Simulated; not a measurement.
# Ti2Cl2O2, a composed functional: a self-consistent calculation at fixed positions

Program: an electronic-structure code (development build), plane waves with its own PAW datasets. The cell matches entry 1538554 of the Crystallography Open Database, at 1.007 times its volume per atom.

## Input

Lengths are in Å, energies in eV and positions fractional. Keys for the starting density, mixing and convergence are left out.

```yaml
crystal:
  lattice:
    - [3.798853, 0.0, 0.0]
    - [0.0, 3.387895, 0.0]
    - [0.0, 0.0, 8.048756]
  atoms:
    - { symbol: Ti, position: [0.0, 0.5, 0.122], spin: 1.0 }
    - { symbol: Ti, position: [0.5, 0.0, 0.878], spin: -1.0 }
    - { symbol: Cl, position: [0.0, 0.0, 0.32] }
    - { symbol: Cl, position: [0.5, 0.5, 0.68] }
    - { symbol: O, position: [0.0, 0.0, 0.935] }
    - { symbol: O, position: [0.5, 0.5, 0.065] }
kpoints:
  mp_grid: { grid: [5, 5, 3], shift: [0.5, 0.5, 0.5] }
magnetization:
  spin_polarized: true
scf:
  occupations: { method: fermi_dirac }
hamiltonian:
  pseudopotentials: { kind: paw }
  xc: { exchange: { rpbe: 0.44, slater: 0.56 }, correlation: pbesol }
basis:
  ecutwfc: 420
```

## Result

- Free energy: -8162.7711 eV per cell, -1360.4618 eV per atom (its zero depends on the PAW datasets)
- Energy extrapolated to zero smearing: -8162.6984 eV per cell
- Valence electrons: 50
- k-points at the start of the run: 18
- Spin: collinear
- Total spin moment of the cell: about 0.0 μB

Electrons near each atom are the smooth valence density's integral over a sphere (radii in Å: Ti 1.40, Cl 1.28, O 0.95). The spheres may overlap, only waves up to 11 Å⁻¹ are summed, and the values aren't ionic charges. The spin moments are the program's own, from other spheres that don't overlap.

| Atom | Electrons | Spin moment, μB |
|---|---|---|
| Ti 1 | 11.41 | 0.55 |
| Ti 2 | 11.41 | -0.55 |
| Cl 3 | 6.29 | 0.01 |
| Cl 4 | 6.29 | -0.01 |
| O 5 | 5.71 | 0.04 |
| O 6 | 5.71 | -0.04 |

Long-wave Fourier components of the smooth valence density, as its integral over the cell times exp(-iG·r), in electrons:

| h k l | d, Å | Re | Im |
|---|---|---|---|
| 0 0 1 | 8.049 | 20.9 | 0.00 |
| 0 0 2 | 4.024 | 1.57 | 0.00 |
| 1 0 1 | 3.435 | 0.00 | -14.7 |
| 1 0 -1 | 3.435 | 0.00 | 14.7 |
| 0 1 1 | 3.123 | 0.00 | 7.23 |
| 0 1 -1 | 3.123 | 0.00 | -7.23 |
| 1 0 2 | 2.763 | 0.00 | -2.77 |
| 1 0 -2 | 2.763 | 0.00 | 2.77 |
| 0 0 3 | 2.683 | -0.43 | 0.00 |
| 0 1 2 | 2.592 | 0.00 | 22.8 |
| 0 1 -2 | 2.592 | 0.00 | -22.8 |
| 1 1 0 | 2.529 | 0.53 | 0.00 |
| 1 -1 0 | 2.529 | 0.53 | 0.00 |
| 1 1 1 | 2.412 | -3.69 | 0.00 |

A later search on this cell and these settings reached a state 2.0 meV per atom lower, so the state above isn't the ground state.
